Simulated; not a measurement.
# MnF2PbK, PBE: a self-consistent calculation at fixed positions

Program: an electronic-structure code (development build), plane waves with its own PAW datasets. The cell is a crystal's, with a point defect. It was generated, and needn't be a real material.

## Input

Lengths are in Å, energies in eV and positions fractional. Keys for the starting density, mixing and convergence are left out.

```yaml
crystal:
  lattice:
    - [4.605607, 0.043215, -0.063588]
    - [0.043215, 4.492032, 0.065196]
    - [-0.063588, 0.065196, 4.462223]
  atoms:
    - { symbol: Mn, position: [0.480523, 0.510609, 0.493112] }
    - { symbol: F, position: [0.00754, 0.493058, 0.50372] }
    - { symbol: Pb, position: [0.488194, 0.0097, 0.494634] }
    - { symbol: F, position: [0.498938, 0.49146, 0.992545] }
    - { symbol: K, position: [0.020383, 0.01484, 0.013369] }
kpoints:
  mp_grid: { grid: [4, 4, 4], shift: [0.5, 0.0, 0.0] }
magnetization:
  spin_polarized: false
scf:
  occupations: { method: fermi_dirac }
  lower_state_search: "off"
hamiltonian:
  pseudopotentials: { kind: paw }
  xc: pbe
basis:
  ecutwfc: 420
```

## Result

- Free energy: -18956.5164 eV per cell, -3791.3033 eV per atom (its zero depends on the PAW datasets)
- Energy extrapolated to zero smearing: -18956.4378 eV per cell
- Valence electrons: 52
- k-points at the start of the run: 32
- Spin: not polarised

Electrons near each atom are the smooth valence density's integral over a sphere (radii in Å: Mn 1.40, F 0.96, Pb 1.40, K 1.40). The spheres may overlap, only waves up to 11 Å⁻¹ are summed, and the values aren't ionic charges.

| Atom | Electrons |
|---|---|
| Mn 1 | 14.82 |
| F 2 | 6.63 |
| Pb 3 | 12.51 |
| F 4 | 6.64 |
| K 5 | 7.88 |

Long-wave Fourier components of the smooth valence density, as its integral over the cell times exp(-iG·r), in electrons:

| h k l | d, Å | Re | Im |
|---|---|---|---|
| 1 0 0 | 4.604 | -16.3 | -3.51 |
| 0 1 0 | 4.490 | -8.28 | -1.01 |
| 0 0 1 | 4.460 | -16.2 | -1.00 |
| 1 0 -1 | 3.250 | 13.0 | 1.33 |
| 1 1 0 | 3.246 | 7.96 | -0.34 |
| 0 1 1 | 3.212 | 8.07 | -1.45 |
| 1 -1 0 | 3.183 | 7.94 | 1.02 |
| 1 0 1 | 3.158 | 12.4 | 1.64 |
| 0 1 -1 | 3.118 | 7.96 | -0.14 |
| 1 -1 -1 | 2.642 | 11.5 | -1.35 |
| 1 1 1 | 2.626 | 11.2 | -1.57 |
| 1 1 -1 | 2.623 | 11.3 | -0.69 |
| 1 -1 1 | 2.542 | 11.1 | -2.19 |
| 2 0 0 | 2.302 | 26.5 | 1.62 |

This state isn't known to be the ground state.
